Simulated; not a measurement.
# Zn2Pd2, PBE: a self-consistent calculation at fixed positions

Program: an electronic-structure code (development build), plane waves with its own PAW datasets. The cell matches entry 1538775 of the Crystallography Open Database, at 1.000 times its volume per atom.

## Input

Lengths are in Å, energies in eV and positions fractional. Keys for the starting density, mixing and convergence are left out.

```yaml
crystal:
  lattice:
    - [4.099938, 0.0, 0.0]
    - [0.0, 4.099938, 0.0]
    - [0.0, 0.0, 3.34595]
  atoms:
    - { symbol: Zn, position: [0.0, 0.5, 0.5] }
    - { symbol: Zn, position: [0.5, 0.0, 0.5] }
    - { symbol: Pd, position: [0.0, 0.0, 0.0] }
    - { symbol: Pd, position: [0.5, 0.5, 0.0] }
kpoints:
  mp_grid: { grid: [5, 5, 5], shift: [0.0, 0.0, 0.5] }
magnetization:
  spin_polarized: false
scf:
  occupations: { method: fermi_dirac }
  lower_state_search: "off"
hamiltonian:
  pseudopotentials: { kind: paw }
  xc: pbe
basis:
  ecutwfc: 420
```

## Result

- Free energy: -20586.0431 eV per cell, -5146.5108 eV per atom (its zero depends on the PAW datasets)
- Energy extrapolated to zero smearing: -20586.0258 eV per cell
- Valence electrons: 60
- k-points at the start of the run: 18
- Spin: not polarised

Electrons near each atom are the smooth valence density's integral over a sphere (radii in Å: Zn 1.40, Pd 1.40). The spheres may overlap, only waves up to 11 Å⁻¹ are summed, and the values aren't ionic charges.

| Atom | Electrons |
|---|---|
| Zn 1 | 11.47 |
| Zn 2 | 11.47 |
| Pd 3 | 17.48 |
| Pd 4 | 17.48 |

Long-wave Fourier components of the smooth valence density, as its integral over the cell times exp(-iG·r), in electrons:

| h k l | d, Å | Re | Im |
|---|---|---|---|
| 0 0 1 | 3.346 | 7.41 | 0.00 |
| 1 1 0 | 2.899 | 6.12 | 0.00 |
| 1 -1 0 | 2.899 | 6.12 | 0.00 |
| 1 1 1 | 2.191 | 30.5 | 0.00 |
| 1 1 -1 | 2.191 | 30.5 | 0.00 |
| 1 -1 1 | 2.191 | 30.5 | 0.00 |
| 1 -1 -1 | 2.191 | 30.5 | 0.00 |
| 0 2 0 | 2.050 | 28.3 | 0.00 |
| 2 0 0 | 2.050 | 28.3 | 0.00 |
| 0 2 1 | 1.748 | 0.46 | 0.00 |
| 0 2 -1 | 1.748 | 0.46 | 0.00 |
| 2 0 1 | 1.748 | 0.46 | 0.00 |
| 2 0 -1 | 1.748 | 0.46 | 0.00 |
| 0 0 2 | 1.673 | 21.7 | 0.00 |

This state isn't known to be the ground state.
